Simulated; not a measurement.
# I4Cu4, PBE: a self-consistent calculation at fixed positions

Program: an electronic-structure code (development build), plane waves with its own PAW datasets. The cell is a crystal's, with a point defect. It was generated, and needn't be a real material.

## Input

Lengths are in Å, energies in eV and positions fractional. Keys for the starting density, mixing and convergence are left out.

```yaml
crystal:
  lattice:
    - [4.375014, -0.076973, 0.070708]
    - [-0.076973, 4.327059, -0.079764]
    - [0.223176, -0.25176, 13.099966]
  atoms:
    - { symbol: I, position: [0.012051, 0.922073, 0.001699] }
    - { symbol: Cu, position: [0.53621, 0.019132, 0.5213] }
    - { symbol: Cu, position: [0.477836, 0.456708, 0.987647] }
    - { symbol: Cu, position: [0.975776, 0.560362, 0.514894] }
    - { symbol: Cu, position: [0.320053, 0.258744, 0.162456] }
    - { symbol: I, position: [0.238148, 0.251072, 0.643006] }
    - { symbol: I, position: [0.714123, 0.762487, 0.356621] }
    - { symbol: I, position: [0.74299, 0.741992, 0.842122] }
kpoints:
  mp_grid: { grid: [4, 4, 2], shift: [0.5, 0.5, 0.0] }
magnetization:
  spin_polarized: false
scf:
  occupations: { method: fermi_dirac }
  lower_state_search: "off"
hamiltonian:
  pseudopotentials: { kind: paw }
  xc: pbe
basis:
  ecutwfc: 420
```

## Result

- Free energy: -56548.4719 eV per cell, -7068.5590 eV per atom (its zero depends on the PAW datasets)
- Energy extrapolated to zero smearing: -56548.4683 eV per cell
- Valence electrons: 144
- k-points at the start of the run: 16
- Spin: not polarised

Electrons near each atom are the smooth valence density's integral over a sphere (radii in Å: I 1.40, Cu 1.40). The spheres may overlap, only waves up to 11 Å⁻¹ are summed, and the values aren't ionic charges.

| Atom | Electrons |
|---|---|
| I 1 | 15.11 |
| Cu 2 | 18.60 |
| Cu 3 | 18.27 |
| Cu 4 | 18.27 |
| Cu 5 | 18.07 |
| I 6 | 15.21 |
| I 7 | 15.10 |
| I 8 | 15.24 |

Long-wave Fourier components of the smooth valence density, as its integral over the cell times exp(-iG·r), in electrons:

| h k l | d, Å | Re | Im |
|---|---|---|---|
| 0 0 1 | 13.088 | -3.71 | 3.31 |
| 0 0 2 | 6.544 | 46.3 | -7.79 |
| 1 0 0 | 4.371 | -12.9 | 0.61 |
| 0 0 3 | 4.363 | -7.98 | 15.2 |
| 0 1 0 | 4.323 | -4.14 | 2.04 |
| 1 0 1 | 4.187 | -10.9 | -3.60 |
| 0 1 -1 | 4.150 | -2.34 | -2.93 |
| 1 0 -1 | 4.106 | -2.50 | -16.3 |
| 0 1 1 | 4.061 | -11.6 | -5.42 |
| 1 0 2 | 3.690 | -44.1 | 4.99 |
| 0 1 -2 | 3.670 | 42.7 | 10.3 |
| 1 0 -2 | 3.582 | 43.9 | 3.78 |
| 0 1 2 | 3.547 | -49.0 | 4.68 |
| 0 0 4 | 3.272 | 16.2 | -5.09 |

This state isn't known to be the ground state.
